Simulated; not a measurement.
# Pb2Bi2Cl2O4, r2SCAN: a self-consistent calculation at fixed positions

Program: an electronic-structure code (development build), plane waves with its own PAW datasets. The cell is a crystal's, with a point defect. It was generated, and needn't be a real material.

## Input

Lengths are in Å, energies in eV and positions fractional. Keys for the starting density, mixing and convergence are left out.

```yaml
crystal:
  lattice:
    - [-5.493431, 0.078568, 0.116802]
    - [0.077842, -5.538048, -0.163901]
    - [2.617761, 0.14336, 6.04924]
  atoms:
    - { symbol: Pb, position: [0.380676, 0.790704, 0.755007] }
    - { symbol: Pb, position: [0.667445, 0.273602, 0.243077] }
    - { symbol: Bi, position: [0.093985, 0.697557, 0.145785] }
    - { symbol: Bi, position: [0.897691, 0.182702, 0.780632] }
    - { symbol: Cl, position: [0.769698, 0.732565, 0.521486] }
    - { symbol: Cl, position: [0.282935, 0.284118, 0.512843] }
    - { symbol: O, position: [0.772587, 0.999009, 0.982902] }
    - { symbol: O, position: [0.233056, 0.474583, 0.971885] }
    - { symbol: O, position: [0.289791, 0.002382, 0.989131] }
    - { symbol: O, position: [0.73763, 0.504769, 0.979706] }
kpoints:
  mp_grid: { grid: [4, 3, 3], shift: [0.0, 0.0, 0.0] }
magnetization:
  spin_polarized: false
scf:
  occupations: { method: fermi_dirac }
  lower_state_search: "off"
hamiltonian:
  pseudopotentials: { kind: paw }
  xc: r2scan
basis:
  ecutwfc: 500
```

## Result

- Free energy: -53106.9295 eV per cell, -5310.6929 eV per atom (its zero depends on the PAW datasets)
- Energy extrapolated to zero smearing: -53106.9295 eV per cell
- Valence electrons: 96
- k-points at the start of the run: 19
- Spin: not polarised

Electrons near each atom are the smooth valence density's integral over a sphere (radii in Å: Pb 1.40, Bi 1.40, Cl 1.28, O 0.95). The spheres may overlap, only waves up to 11 Å⁻¹ are summed, and the values aren't ionic charges.

| Atom | Electrons |
|---|---|
| Pb 1 | 12.00 |
| Pb 2 | 11.83 |
| Bi 3 | 12.91 |
| Bi 4 | 12.77 |
| Cl 5 | 6.25 |
| Cl 6 | 6.23 |
| O 7 | 5.74 |
| O 8 | 5.70 |
| O 9 | 5.68 |
| O 10 | 5.68 |

Long-wave Fourier components of the smooth valence density, as the integral over the cell of the density times exp(-iG·r), in electrons:

| h k l | d, Å | Re | Im |
|---|---|---|---|
| 0 0 1 | 6.096 | 21.3 | 6.36 |
| 0 1 0 | 5.529 | 0.40 | -0.46 |
| 1 0 0 | 5.083 | 4.49 | 2.58 |
| 1 0 -1 | 4.929 | 2.37 | -1.13 |
| 0 1 -1 | 4.220 | 2.74 | -6.54 |
| 0 1 1 | 3.981 | -1.64 | 12.5 |
| 1 -1 0 | 3.837 | -15.3 | 1.88 |
| 1 -1 -1 | 3.680 | 10.4 | -5.25 |
| 1 1 -1 | 3.679 | -12.0 | 1.66 |
| 1 1 0 | 3.654 | 13.0 | 1.70 |
| 1 0 1 | 3.332 | 8.86 | -2.60 |
| 1 0 -2 | 3.204 | 5.96 | -0.51 |
| 0 0 2 | 3.048 | 0.21 | -2.19 |
| 1 -1 1 | 2.938 | -30.6 | 2.86 |

This state isn't known to be the ground state.
